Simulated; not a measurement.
# Ba2YbTaO6, PBE: a self-consistent calculation at fixed positions

Program: an electronic-structure code (development build), plane waves with its own PAW datasets. The cell is strained, with displaced atoms. It was generated, and needn't be a real material.

## Input

Lengths are in Å, energies in eV and positions fractional. Keys for the starting density, mixing and convergence are left out.

```yaml
crystal:
  lattice:
    - [-0.004384, 4.306184, 4.384782]
    - [4.285952, 0.050636, 4.329761]
    - [4.303387, 4.268599, 0.033201]
  atoms:
    - { symbol: Ba, position: [0.249381, 0.243524, 0.245354] }
    - { symbol: Ba, position: [0.748433, 0.754492, 0.759052] }
    - { symbol: Yb, position: [0.49872, 0.505419, 0.504663] }
    - { symbol: Ta, position: [0.994397, 0.998419, 0.99422] }
    - { symbol: O, position: [0.748735, 0.239421, 0.243707] }
    - { symbol: O, position: [0.2364, 0.770697, 0.230158] }
    - { symbol: O, position: [0.235035, 0.754148, 0.772225] }
    - { symbol: O, position: [0.76545, 0.24504, 0.750928] }
    - { symbol: O, position: [0.23813, 0.235947, 0.76762] }
    - { symbol: O, position: [0.762653, 0.766575, 0.226442] }
kpoints:
  mp_grid: { grid: [4, 4, 4], shift: [0.0, 0.0, 0.5] }
magnetization:
  spin_polarized: false
scf:
  occupations: { method: fermi_dirac }
  lower_state_search: "off"
hamiltonian:
  pseudopotentials: { kind: paw }
  xc: pbe
basis:
  ecutwfc: 420
```

## Result

- Free energy: -39046.0364 eV per cell, -3904.6036 eV per atom (its zero depends on the PAW datasets)
- Energy extrapolated to zero smearing: -39045.8812 eV per cell
- Valence electrons: 93
- k-points at the start of the run: 32
- Spin: not polarised

Electrons near each atom are the smooth valence density's integral over a sphere (radii in Å: Ba 1.40, Yb 1.40, Ta 1.40, O 0.95). The spheres may overlap, only waves up to 11 Å⁻¹ are summed, and the values aren't ionic charges.

| Atom | Electrons |
|---|---|
| Ba 1 | 7.33 |
| Ba 2 | 7.33 |
| Yb 3 | 22.19 |
| Ta 4 | 11.56 |
| O 5 | 5.65 |
| O 6 | 5.67 |
| O 7 | 5.70 |
| O 8 | 5.71 |
| O 9 | 5.65 |
| O 10 | 5.69 |

Long-wave Fourier components of the smooth valence density, as the integral over the cell of the density times exp(-iG·r), in electrons:

| h k l | d, Å | Re | Im |
|---|---|---|---|
| 1 0 0 | 5.002 | -8.39 | 0.18 |
| 1 1 1 | 4.995 | -9.29 | 1.86 |
| 0 0 1 | 4.944 | -6.99 | 0.92 |
| 0 1 0 | 4.917 | -7.77 | 0.71 |
| 1 1 0 | 4.340 | 27.7 | 0.03 |
| 0 1 1 | 4.297 | 27.6 | -0.19 |
| 1 0 1 | 4.261 | 27.6 | -0.09 |
| 2 1 1 | 3.072 | 21.1 | 0.66 |
| 1 0 -1 | 3.061 | 21.2 | -0.58 |
| 1 2 1 | 3.046 | 20.9 | -1.64 |
| 1 1 2 | 3.030 | 20.8 | -0.80 |
| 1 -1 0 | 3.021 | 20.8 | 0.23 |
| 0 1 -1 | 3.010 | 20.9 | 1.76 |
| 2 1 0 | 2.628 | -10.6 | 0.72 |

This state isn't known to be the ground state.
